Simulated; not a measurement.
# NiF6N, PBE: a self-consistent calculation at fixed positions

Program: an electronic-structure code (development build), plane waves with its own PAW datasets. The cell is a known structure type with other elements put in, at an estimated volume. It was generated, and needn't be a real material.

## Input

Lengths are in Å, energies in eV and positions fractional. Keys for the starting density, mixing and convergence are left out.

```yaml
crystal:
  lattice:
    - [4.759768, 0.0, 0.0]
    - [-2.379884, 4.122085, 0.0]
    - [-2.379884, 1.374028, 4.402544]
  atoms:
    - { symbol: Ni, position: [0.5, 0.5, 0.5] }
    - { symbol: F, position: [0.242, 0.118, 0.751] }
    - { symbol: F, position: [0.882, 0.373, 0.751] }
    - { symbol: F, position: [0.627, 0.758, 0.751] }
    - { symbol: F, position: [0.758, 0.882, 0.249] }
    - { symbol: F, position: [0.118, 0.627, 0.249] }
    - { symbol: F, position: [0.373, 0.242, 0.249] }
    - { symbol: "N", position: [0.0, 0.0, 0.0] }
kpoints:
  mp_grid: { grid: [5, 5, 4], shift: [0.5, 0.5, 0.0] }
magnetization:
  spin_polarized: false
scf:
  occupations: { method: fermi_dirac }
  lower_state_search: "off"
hamiltonian:
  pseudopotentials: { kind: paw }
  xc: pbe
basis:
  ecutwfc: 420
```

## Result

- Free energy: -11061.0209 eV per cell, -1382.6276 eV per atom (its zero depends on the PAW datasets)
- Energy extrapolated to zero smearing: -11060.9524 eV per cell
- Valence electrons: 65
- k-points at the start of the run: 51
- Spin: not polarised

Electrons near each atom are the smooth valence density's integral over a sphere (radii in Å: Ni 1.38, F 0.96, N 1.02). The spheres may overlap, only waves up to 11 Å⁻¹ are summed, and the values aren't ionic charges.

| Atom | Electrons |
|---|---|
| Ni 1 | 18.35 |
| F 2 | 6.59 |
| F 3 | 6.59 |
| F 4 | 6.59 |
| F 5 | 6.59 |
| F 6 | 6.59 |
| F 7 | 6.59 |
| N 8 | 4.08 |

Long-wave Fourier components of the smooth valence density, as its integral over the cell times exp(-iG·r), in electrons:

| h k l | d, Å | Re | Im |
|---|---|---|---|
| 0 0 1 | 4.402 | -11.2 | 0.00 |
| 0 1 0 | 3.935 | -10.2 | 0.00 |
| 1 -1 -1 | 3.935 | -10.1 | 0.00 |
| 1 0 0 | 3.935 | -10.1 | 0.00 |
| 0 1 1 | 3.497 | 21.8 | 0.00 |
| 1 0 -1 | 3.497 | 21.8 | 0.00 |
| 1 -1 0 | 3.497 | 21.8 | 0.00 |
| 0 1 -1 | 2.577 | 10.9 | 0.00 |
| 1 0 1 | 2.577 | 10.9 | 0.00 |
| 1 -1 -2 | 2.577 | 10.9 | 0.00 |
| 1 1 0 | 2.380 | 0.96 | 0.00 |
| 1 -2 -1 | 2.380 | 0.96 | 0.00 |
| 2 -1 -1 | 2.380 | 0.96 | 0.00 |
| 0 1 2 | 2.224 | -9.92 | 0.00 |

This state isn't known to be the ground state.
